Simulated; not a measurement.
# S2Ni4, a composed functional: a self-consistent calculation at fixed positions

Program: an electronic-structure code (development build), plane waves with its own PAW datasets. The cell is a known structure type with other elements put in, at an estimated volume. It was generated, and needn't be a real material.

## Input

Lengths are in Å, energies in eV and positions fractional. Keys for the starting density, mixing and convergence are left out.

```yaml
crystal:
  lattice:
    - [0.0, 3.504498, 3.504498]
    - [3.504498, 0.0, 3.504498]
    - [3.504498, 3.504498, 0.0]
  atoms:
    - { symbol: S, position: [0.0, 0.0, 0.0] }
    - { symbol: S, position: [0.25, 0.25, 0.25] }
    - { symbol: Ni, position: [0.625, 0.625, 0.625] }
    - { symbol: Ni, position: [0.125, 0.625, 0.625] }
    - { symbol: Ni, position: [0.625, 0.625, 0.125] }
    - { symbol: Ni, position: [0.625, 0.125, 0.625] }
kpoints:
  mp_grid: { grid: [5, 5, 5], shift: [0.0, 0.0, 0.0] }
magnetization:
  spin_polarized: false
scf:
  occupations: { method: fermi_dirac, width: 0.0178 }
  lower_state_search: "off"
hamiltonian:
  pseudopotentials: { kind: paw }
  xc: { exchange: pbe, correlation: pbe }
basis:
  ecutwfc: 420
```

## Result

- Free energy: -25159.1341 eV per cell, -4193.1890 eV per atom (its zero depends on the PAW datasets)
- Energy extrapolated to zero smearing: -25159.1300 eV per cell
- Valence electrons: 84
- k-points at the start of the run: 10
- Spin: not polarised

Electrons near each atom are the smooth valence density's integral over a sphere (radii in Å: S 1.32, Ni 1.38). The spheres may overlap, only waves up to 11 Å⁻¹ are summed, and the values aren't ionic charges.

| Atom | Electrons |
|---|---|
| S 1 | 4.91 |
| S 2 | 4.91 |
| Ni 3 | 17.55 |
| Ni 4 | 17.55 |
| Ni 5 | 17.55 |
| Ni 6 | 17.55 |

Long-wave Fourier components of the smooth valence density, as its integral over the cell times exp(-iG·r), in electrons:

| h k l | d, Å | Re | Im |
|---|---|---|---|
| 1 1 1 | 4.047 | -17.8 | -17.8 |
| 0 0 1 | 4.047 | -17.8 | 17.8 |
| 0 1 0 | 4.047 | -17.8 | 17.8 |
| 1 0 0 | 4.047 | -17.8 | 17.8 |
| 0 1 -1 | 2.478 | 3.41 | 0.00 |
| 1 0 -1 | 2.478 | 3.41 | 0.00 |
| 1 1 2 | 2.478 | 3.41 | 0.00 |
| 1 2 1 | 2.478 | 3.41 | 0.00 |
| 1 -1 0 | 2.478 | 3.41 | 0.00 |
| 2 1 1 | 2.478 | 3.41 | 0.00 |
| 0 1 2 | 2.113 | 16.4 | 16.4 |
| 0 2 1 | 2.113 | 16.4 | 16.4 |
| 1 0 2 | 2.113 | 16.4 | 16.4 |
| 1 1 -1 | 2.113 | 16.4 | -16.4 |

This state isn't known to be the ground state.
